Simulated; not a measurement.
# Cu2O6C2H4, a composed functional: a self-consistent calculation at fixed positions

Program: an electronic-structure code (development build), plane waves with its own PAW datasets. The cell comes from a database entry, at a slightly scaled volume.

## Input

Lengths are in Å, energies in eV and positions fractional. Keys for the starting density, mixing and convergence are left out.

```yaml
crystal:
  lattice:
    - [3.236591, 0.0, 0.0]
    - [0.0, 5.900762, 0.0]
    - [-1.47293, 0.0, 7.04743]
  atoms:
    - { symbol: Cu, position: [0.5, 0.5, 0.5] }
    - { symbol: Cu, position: [0.5, 0.0, 0.5] }
    - { symbol: O, position: [0.106, 0.75, 0.4409] }
    - { symbol: O, position: [0.894, 0.25, 0.5591] }
    - { symbol: O, position: [0.4246, 0.4397, 0.2293] }
    - { symbol: O, position: [0.5754, 0.9397, 0.7707] }
    - { symbol: O, position: [0.5754, 0.5603, 0.7707] }
    - { symbol: O, position: [0.4246, 0.0603, 0.2293] }
    - { symbol: C, position: [0.4161, 0.25, 0.1517] }
    - { symbol: C, position: [0.5839, 0.75, 0.8483] }
    - { symbol: H, position: [0.399762, 0.25, 0.002705] }
    - { symbol: H, position: [0.600238, 0.75, 0.997295] }
    - { symbol: H, position: [0.048, 0.75, 0.317] }
    - { symbol: H, position: [0.952, 0.25, 0.683] }
kpoints:
  mp_grid: { grid: [6, 3, 3], shift: [0.0, 0.5, 0.0] }
magnetization:
  spin_polarized: false
scf:
  occupations: { method: fermi_dirac, width: 0.1339 }
  lower_state_search: "off"
hamiltonian:
  pseudopotentials: { kind: paw }
  xc: { exchange: { rpw86: 0.49, b88: 0.51 }, correlation: pbe }
total_charge: 1
basis:
  ecutwfc: 420
```

## Result

- Free energy: -17282.0036 eV per cell, -1234.4288 eV per atom (its zero depends on the PAW datasets)
- Energy extrapolated to zero smearing: -17281.8665 eV per cell
- Valence electrons: 85
- k-points at the start of the run: 20
- Spin: not polarised

Electrons near each atom are the smooth valence density's integral over a sphere (radii in Å: Cu 1.40, O 0.95, C 1.06, H 0.66). The spheres may overlap, only waves up to 11 Å⁻¹ are summed, and the values aren't ionic charges.

| Atom | Electrons |
|---|---|
| Cu 1 | 18.95 |
| Cu 2 | 18.95 |
| O 3 | 5.89 |
| O 4 | 5.89 |
| O 5 | 5.93 |
| O 6 | 5.93 |
| O 7 | 5.93 |
| O 8 | 5.93 |
| C 9 | 5.65 |
| C 10 | 5.65 |
| H 11 | 0.89 |
| H 12 | 0.89 |
| H 13 | 1.33 |
| H 14 | 1.33 |

Long-wave Fourier components of the smooth valence density, as its integral over the cell times exp(-iG·r), in electrons:

| h k l | d, Å | Re | Im |
|---|---|---|---|
| 0 0 1 | 7.047 | -38.1 | 0.00 |
| 0 1 1 | 4.524 | -7.33 | 0.00 |
| 0 1 -1 | 4.524 | 7.33 | 0.00 |
| 0 0 2 | 3.524 | 18.4 | 0.00 |
| 1 0 0 | 3.168 | -42.4 | 0.00 |
| 1 0 -1 | 3.140 | 29.1 | 0.00 |
| 0 1 2 | 3.025 | -12.6 | 0.00 |
| 0 1 -2 | 3.025 | 12.6 | 0.00 |
| 0 2 0 | 2.950 | 26.3 | 0.00 |
| 1 1 -1 | 2.772 | -18.5 | 0.00 |
| 1 -1 -1 | 2.772 | 18.5 | 0.00 |
| 0 2 1 | 2.721 | -21.1 | 0.00 |
| 0 2 -1 | 2.721 | -21.1 | 0.00 |
| 1 0 1 | 2.691 | 4.99 | 0.00 |

This state isn't known to be the ground state.
